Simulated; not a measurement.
# Pt2Zn2, a composed functional: a self-consistent calculation at fixed positions

Program: an electronic-structure code (development build), plane waves with its own PAW datasets. The cell is a slab in vacuum. It was generated, and needn't be a real material.

## Input

Lengths are in Å, energies in eV and positions fractional. Keys for the starting density, mixing and convergence are left out.

```yaml
crystal:
  lattice:
    - [2.877845, 0.0, 0.0]
    - [-0.003489, 2.887819, 0.0]
    - [0.0, 0.0, 22.35008428]
  atoms:
    - { symbol: Pt, position: [0.953952, 0.018514, 0.45801503] }
    - { symbol: Pt, position: [0.929513, 0.08141, 0.61968824] }
    - { symbol: Zn, position: [0.484044, 0.521604, 0.38031177] }
    - { symbol: Zn, position: [0.460115, 0.503334, 0.54064955] }
kpoints:
  mp_grid: { grid: [6, 6, 1], shift: [0.0, 0.5, 0.0] }
magnetization:
  spin_polarized: false
scf:
  occupations: { method: fermi_dirac, width: 0.1006 }
  lower_state_search: "off"
hamiltonian:
  pseudopotentials: { kind: paw }
  xc: { exchange: { b88: 0.3, rpw86: 0.7 }, correlation: lyp }
efield:
  axis: 3
  dipole_correction: true
basis:
  ecutwfc: 420
```

## Result

- Free energy: -31837.2633 eV per cell, -7959.3158 eV per atom (its zero depends on the PAW datasets)
- Energy extrapolated to zero smearing: -31837.2426 eV per cell
- Valence electrons: 60
- k-points at the start of the run: 18
- Spin: not polarised

Electrons near each atom are the smooth valence density's integral over a sphere (radii in Å: Pt 1.40, Zn 1.40). The spheres may overlap, only waves up to 11 Å⁻¹ are summed, and the values aren't ionic charges.

| Atom | Electrons |
|---|---|
| Pt 1 | 17.02 |
| Pt 2 | 16.84 |
| Zn 3 | 11.18 |
| Zn 4 | 11.40 |

Long-wave Fourier components of the smooth valence density, as its integral over the cell times exp(-iG·r), in electrons:

| h k l | d, Å | Re | Im |
|---|---|---|---|
| 0 0 1 | 22.350 | -50.4 | 2.42 |
| 0 0 2 | 11.175 | 27.0 | -2.65 |
| 0 0 3 | 7.450 | -2.15 | 0.12 |
| 0 0 4 | 5.588 | -12.6 | 3.71 |
| 0 0 5 | 4.470 | 13.3 | -6.56 |
| 0 0 6 | 3.725 | -4.34 | 6.88 |
| 0 0 7 | 3.193 | -5.44 | -4.90 |
| 0 1 0 | 2.888 | 3.13 | -5.09 |
| 1 0 0 | 2.878 | 3.27 | 4.60 |
| 0 1 1 | 2.864 | 1.17 | 10.9 |
| 0 1 -1 | 2.864 | -6.59 | -2.99 |
| 1 0 1 | 2.854 | -5.08 | 3.74 |
| 1 0 -1 | 2.854 | -0.50 | -10.8 |
| 0 1 2 | 2.796 | -3.68 | -8.90 |

This state isn't known to be the ground state.
